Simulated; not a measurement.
# Cd8Ti4, a composed functional: a self-consistent calculation at fixed positions

Program: an electronic-structure code (development build), plane waves with its own PAW datasets. The cell is a known structure type with other elements put in, then strained and with its atoms displaced. It was generated, and needn't be a real material.

## Input

Lengths are in Å, energies in eV and positions fractional. Keys for the starting density, mixing and convergence are left out.

```yaml
crystal:
  lattice:
    - [2.934399, 4.916177, 0.000344]
    - [-2.781313, 4.827793, -0.032692]
    - [0.05356, -0.030278, 9.026776]
  atoms:
    - { symbol: Cd, position: [0.00209, 0.985098, 0.016195] }
    - { symbol: Cd, position: [0.982595, 0.024937, 0.493173] }
    - { symbol: Cd, position: [0.81118, 0.824216, 0.251733] }
    - { symbol: Cd, position: [0.150269, 0.721105, 0.7311] }
    - { symbol: Cd, position: [0.344211, 0.817831, 0.245826] }
    - { symbol: Cd, position: [0.19787, 0.137724, 0.732995] }
    - { symbol: Cd, position: [0.816086, 0.350482, 0.236373] }
    - { symbol: Cd, position: [0.666977, 0.161617, 0.753368] }
    - { symbol: Ti, position: [0.331947, 0.342148, 0.043153] }
    - { symbol: Ti, position: [0.696817, 0.634748, 0.541946] }
    - { symbol: Ti, position: [0.359829, 0.373808, 0.424197] }
    - { symbol: Ti, position: [0.676671, 0.626991, 0.935747] }
kpoints:
  mp_grid: { grid: [4, 4, 2], shift: [0.5, 0.5, 0.5] }
magnetization:
  spin_polarized: false
scf:
  occupations: { method: fermi_dirac }
  lower_state_search: "off"
hamiltonian:
  pseudopotentials: { kind: paw }
  xc: { exchange: { slater: 0.62, b88: 0.38 }, correlation: pbe }
basis:
  ecutwfc: 420
```

## Result

- Free energy: -74969.8029 eV per cell, -6247.4836 eV per atom (its zero depends on the PAW datasets)
- Energy extrapolated to zero smearing: -74969.5039 eV per cell
- Valence electrons: 208
- k-points at the start of the run: 16
- Spin: not polarised

Electrons near each atom are the smooth valence density's integral over a sphere (radii in Å: Cd 1.40, Ti 1.40). The spheres may overlap, only waves up to 11 Å⁻¹ are summed, and the values aren't ionic charges.

| Atom | Electrons |
|---|---|
| Cd 1 | 18.91 |
| Cd 2 | 18.95 |
| Cd 3 | 18.93 |
| Cd 4 | 18.97 |
| Cd 5 | 18.93 |
| Cd 6 | 18.92 |
| Cd 7 | 18.98 |
| Cd 8 | 18.88 |
| Ti 9 | 10.42 |
| Ti 10 | 10.46 |
| Ti 11 | 10.46 |
| Ti 12 | 10.42 |

Long-wave Fourier components of the smooth valence density, as its integral over the cell times exp(-iG·r), in electrons:

| h k l | d, Å | Re | Im |
|---|---|---|---|
| 0 0 1 | 9.026 | -1.72 | -3.74 |
| 1 0 0 | 4.997 | 26.3 | 5.68 |
| 1 1 0 | 4.870 | 37.8 | -2.53 |
| 0 1 0 | 4.862 | 29.9 | 4.38 |
| 0 0 2 | 4.513 | -37.4 | -7.09 |
| 1 0 1 | 4.384 | 18.5 | 2.22 |
| 1 0 -1 | 4.359 | -21.6 | -2.12 |
| 0 1 -1 | 4.305 | -17.6 | -9.44 |
| 1 1 -1 | 4.298 | 14.8 | -1.21 |
| 1 1 1 | 4.274 | -16.8 | 1.80 |
| 0 1 1 | 4.257 | 16.7 | 9.60 |
| 1 0 2 | 3.361 | 3.98 | -7.66 |
| 1 0 -2 | 3.338 | 13.9 | 9.84 |
| 0 1 -2 | 3.330 | -5.60 | -1.06 |

This state isn't known to be the ground state.
